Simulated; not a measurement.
# F8Ba3Zn, revPBE: a self-consistent calculation at fixed positions

Program: an electronic-structure code (development build), plane waves with its own PAW datasets. The system is an isolated atom, molecule or cluster in a periodic box.

## Input

Lengths are in Å, energies in eV and positions fractional. Keys for the starting density, mixing and convergence are left out.

```yaml
crystal:
  lattice:
    - [15.218285, 0.0, 0.0]
    - [0.0, 16.199984, 0.0]
    - [0.0, 0.0, 15.961108]
  atoms:
    - { symbol: F, position: [0.565814069, 0.616815876, 0.373079078] }
    - { symbol: Ba, position: [0.506291698, 0.687816732, 0.530018453] }
    - { symbol: Ba, position: [0.459049168, 0.47010152, 0.384417452] }
    - { symbol: F, position: [0.37752341, 0.595391826, 0.460932714] }
    - { symbol: F, position: [0.569133537, 0.528610499, 0.508732542] }
    - { symbol: Ba, position: [0.619082272, 0.435653829, 0.637913011] }
    - { symbol: F, position: [0.551081405, 0.580375209, 0.683144552] }
    - { symbol: Zn, position: [0.667678453, 0.560061157, 0.43254639] }
    - { symbol: F, position: [0.3818179, 0.640099454, 0.641056398] }
    - { symbol: F, position: [0.505060029, 0.363761655, 0.537813362] }
    - { symbol: F, position: [0.332321547, 0.378578514, 0.316855448] }
    - { symbol: F, position: [0.522291329, 0.312183268, 0.36247486] }
kpoints:
  mp_grid: { grid: [1, 1, 1], shift: [0.0, 0.0, 0.0] }
magnetization:
  spin_polarized: false
scf:
  occupations: { method: fermi_dirac }
  lower_state_search: "off"
hamiltonian:
  pseudopotentials: { kind: paw }
  xc: revpbe
basis:
  ecutwfc: 420
```

## Result

- Free energy: -27677.1209 eV per cell, -2306.4267 eV per atom (its zero depends on the PAW datasets)
- Energy extrapolated to zero smearing: -27676.8771 eV per cell
- Valence electrons: 98
- k-points at the start of the run: 1
- Spin: not polarised

Electrons near each atom are the smooth valence density's integral over a sphere (radii in Å: F 0.96, Ba 1.40, Zn 1.40). The spheres may overlap, only waves up to 11 Å⁻¹ are summed, and the values aren't ionic charges.

| Atom | Electrons |
|---|---|
| F 1 | 6.66 |
| Ba 2 | 7.27 |
| Ba 3 | 7.30 |
| F 4 | 6.63 |
| F 5 | 6.70 |
| Ba 6 | 7.29 |
| F 7 | 6.62 |
| Zn 8 | 11.07 |
| F 9 | 6.53 |
| F 10 | 6.61 |
| F 11 | 6.54 |
| F 12 | 6.51 |

Long-wave Fourier components of the smooth valence density, as its integral over the cell times exp(-iG·r), in electrons:

| h k l | d, Å | Re | Im |
|---|---|---|---|
| 0 1 0 | 16.200 | -73.3 | 9.42 |
| 0 0 1 | 15.961 | -73.2 | -7.09 |
| 1 0 0 | 15.218 | -78.1 | 7.05 |
| 0 1 1 | 11.370 | 44.8 | -5.33 |
| 0 1 -1 | 11.370 | 64.7 | -14.5 |
| 1 1 0 | 11.092 | 54.7 | -15.4 |
| 1 -1 0 | 11.092 | 59.5 | -0.99 |
| 1 0 1 | 11.014 | 54.5 | -4.03 |
| 1 0 -1 | 11.014 | 63.1 | -11.3 |
| 1 1 1 | 9.108 | -29.6 | 22.1 |
| 1 1 -1 | 9.108 | -54.6 | 7.54 |
| 1 -1 1 | 9.108 | -47.2 | -9.80 |
| 1 -1 -1 | 9.108 | -39.6 | 12.0 |
| 0 2 0 | 8.100 | 21.8 | -14.9 |

This state isn't known to be the ground state.
